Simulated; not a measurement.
# YTaBa2F6, a composed functional: a self-consistent calculation at fixed positions

Program: an electronic-structure code (development build), plane waves with its own PAW datasets. The cell is a known structure type with other elements put in, then strained and with its atoms displaced. It was generated, and needn't be a real material.

## Input

Lengths are in Å, energies in eV and positions fractional. Keys for the starting density, mixing and convergence are left out.

```yaml
crystal:
  lattice:
    - [0.000541, 4.243491, 4.243523]
    - [4.243706, 0.000658, 4.243406]
    - [4.244251, 4.243919, 0.000113]
  atoms:
    - { symbol: "Y", position: [0.000534, 0.996143, 0.99925] }
    - { symbol: Ta, position: [0.510548, 0.493861, 0.49436] }
    - { symbol: Ba, position: [0.242731, 0.252901, 0.253923] }
    - { symbol: Ba, position: [0.758401, 0.753199, 0.758225] }
    - { symbol: F, position: [0.741603, 0.239249, 0.264939] }
    - { symbol: F, position: [0.262018, 0.717197, 0.280908] }
    - { symbol: F, position: [0.248051, 0.743717, 0.737503] }
    - { symbol: F, position: [0.737652, 0.257116, 0.7364] }
    - { symbol: F, position: [0.257819, 0.256009, 0.733174] }
    - { symbol: F, position: [0.738679, 0.753198, 0.247547] }
kpoints:
  mp_grid: { grid: [4, 4, 4], shift: [0.0, 0.0, 0.0] }
magnetization:
  spin_polarized: false
scf:
  occupations: { method: gaussian, width: 0.0204 }
  lower_state_search: "off"
hamiltonian:
  pseudopotentials: { kind: paw }
  xc: { exchange: r2scan, correlation: pbesol }
basis:
  ecutwfc: 500
```

## Result

- Free energy: -30645.7955 eV per cell, -3064.5795 eV per atom (its zero depends on the PAW datasets)
- Energy extrapolated to zero smearing: -30645.7948 eV per cell
- Valence electrons: 86
- k-points at the start of the run: 36
- Spin: not polarised

Electrons near each atom are the smooth valence density's integral over a sphere (radii in Å: Y 1.40, Ta 1.40, Ba 1.40, F 0.96). The spheres may overlap, only waves up to 11 Å⁻¹ are summed, and the values aren't ionic charges.

| Atom | Electrons |
|---|---|
| Y 1 | 9.30 |
| Ta 2 | 11.94 |
| Ba 3 | 7.48 |
| Ba 4 | 7.48 |
| F 5 | 6.83 |
| F 6 | 6.83 |
| F 7 | 6.81 |
| F 8 | 6.83 |
| F 9 | 6.81 |
| F 10 | 6.82 |

Long-wave Fourier components of the smooth valence density, as its integral over the cell times exp(-iG·r), in electrons:

| h k l | d, Å | Re | Im |
|---|---|---|---|
| 1 1 1 | 4.901 | -4.86 | 0.10 |
| 0 0 1 | 4.900 | -5.14 | -0.27 |
| 1 0 0 | 4.900 | -3.23 | 0.65 |
| 0 1 0 | 4.899 | -3.42 | -0.30 |
| 0 1 1 | 4.244 | 17.6 | 1.71 |
| 1 1 0 | 4.243 | 17.5 | 2.44 |
| 1 0 1 | 4.243 | 17.9 | 2.03 |
| 1 1 2 | 3.001 | 8.23 | 0.44 |
| 1 0 -1 | 3.001 | 7.86 | 0.23 |
| 1 2 1 | 3.001 | 7.89 | -0.38 |
| 2 1 1 | 3.001 | 8.04 | -0.41 |
| 0 1 -1 | 3.000 | 8.39 | 0.46 |
| 1 -1 0 | 3.000 | 8.16 | 0.77 |
| 1 2 2 | 2.559 | -0.41 | -0.20 |

This state isn't known to be the ground state.
